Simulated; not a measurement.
# PdHgCl6Cs2, r2SCAN: a self-consistent calculation at fixed positions

Program: an electronic-structure code (development build), plane waves with its own PAW datasets. The cell is strained, with displaced atoms. It was generated, and needn't be a real material.

## Input

Lengths are in Å, energies in eV and positions fractional. Keys for the starting density, mixing and convergence are left out.

```yaml
crystal:
  lattice:
    - [-0.111688, 7.232768, -0.120257]
    - [7.48167, -0.111688, -0.008405]
    - [3.69114, 3.648516, -5.517221]
  atoms:
    - { symbol: Pd, position: [0.997838, 0.062138, 0.988942] }
    - { symbol: Hg, position: [0.470228, 0.50067, 0.986984] }
    - { symbol: Cl, position: [0.297769, 0.274309, 0.426148] }
    - { symbol: Cl, position: [0.737321, 0.726976, 0.570258] }
    - { symbol: Cs, position: [0.765648, 0.250537, 0.500405] }
    - { symbol: Cs, position: [0.225085, 0.71622, 0.5006] }
    - { symbol: Cl, position: [0.219869, 0.209838, 0.992376] }
    - { symbol: Cl, position: [0.194843, 0.777016, 0.001919] }
    - { symbol: Cl, position: [0.783838, 0.772666, 0.971333] }
    - { symbol: Cl, position: [0.769991, 0.214483, 0.035593] }
kpoints:
  mp_grid: { grid: [3, 3, 4], shift: [0.0, 0.5, 0.0] }
magnetization:
  spin_polarized: false
scf:
  occupations: { method: fermi_dirac, width: 0.0951 }
  lower_state_search: "off"
hamiltonian:
  pseudopotentials: { kind: paw }
  xc: r2scan
basis:
  ecutwfc: 500
```

## Result

- Free energy: -38697.9327 eV per cell, -3869.7933 eV per atom (its zero depends on the PAW datasets)
- Energy extrapolated to zero smearing: -38697.9324 eV per cell
- Valence electrons: 98
- k-points at the start of the run: 19
- Spin: not polarised

Electrons near each atom are the smooth valence density's integral over a sphere (radii in Å: Pd 1.40, Hg 1.40, Cl 1.28, Cs 1.40). The spheres may overlap, only waves up to 11 Å⁻¹ are summed, and the values aren't ionic charges.

| Atom | Electrons |
|---|---|
| Pd 1 | 17.94 |
| Hg 2 | 18.55 |
| Cl 3 | 6.20 |
| Cl 4 | 6.27 |
| Cs 5 | 6.67 |
| Cs 6 | 6.68 |
| Cl 7 | 6.69 |
| Cl 8 | 6.20 |
| Cl 9 | 6.19 |
| Cl 10 | 6.50 |

Long-wave Fourier components of the smooth valence density, as its integral over the cell times exp(-iG·r), in electrons:

| h k l | d, Å | Re | Im |
|---|---|---|---|
| 0 1 1 | 6.176 | -1.90 | -5.90 |
| 0 1 0 | 6.159 | -1.26 | -5.75 |
| 1 0 1 | 6.117 | -0.12 | -2.84 |
| 1 0 0 | 5.935 | 3.34 | -2.38 |
| 0 0 1 | 5.451 | 32.4 | 2.34 |
| 1 -1 0 | 5.278 | 30.8 | 7.31 |
| 1 1 1 | 5.120 | 30.7 | -4.33 |
| 1 -1 1 | 3.834 | 27.7 | 10.9 |
| 1 1 2 | 3.780 | 27.6 | 0.25 |
| 1 -1 -1 | 3.751 | 28.1 | 2.96 |
| 0 2 1 | 3.740 | 24.5 | -7.24 |
| 1 1 0 | 3.686 | 26.6 | 0.60 |
| 2 0 1 | 3.614 | 26.5 | 4.67 |
| 1 0 2 | 3.290 | 9.63 | -3.54 |

This state isn't known to be the ground state.
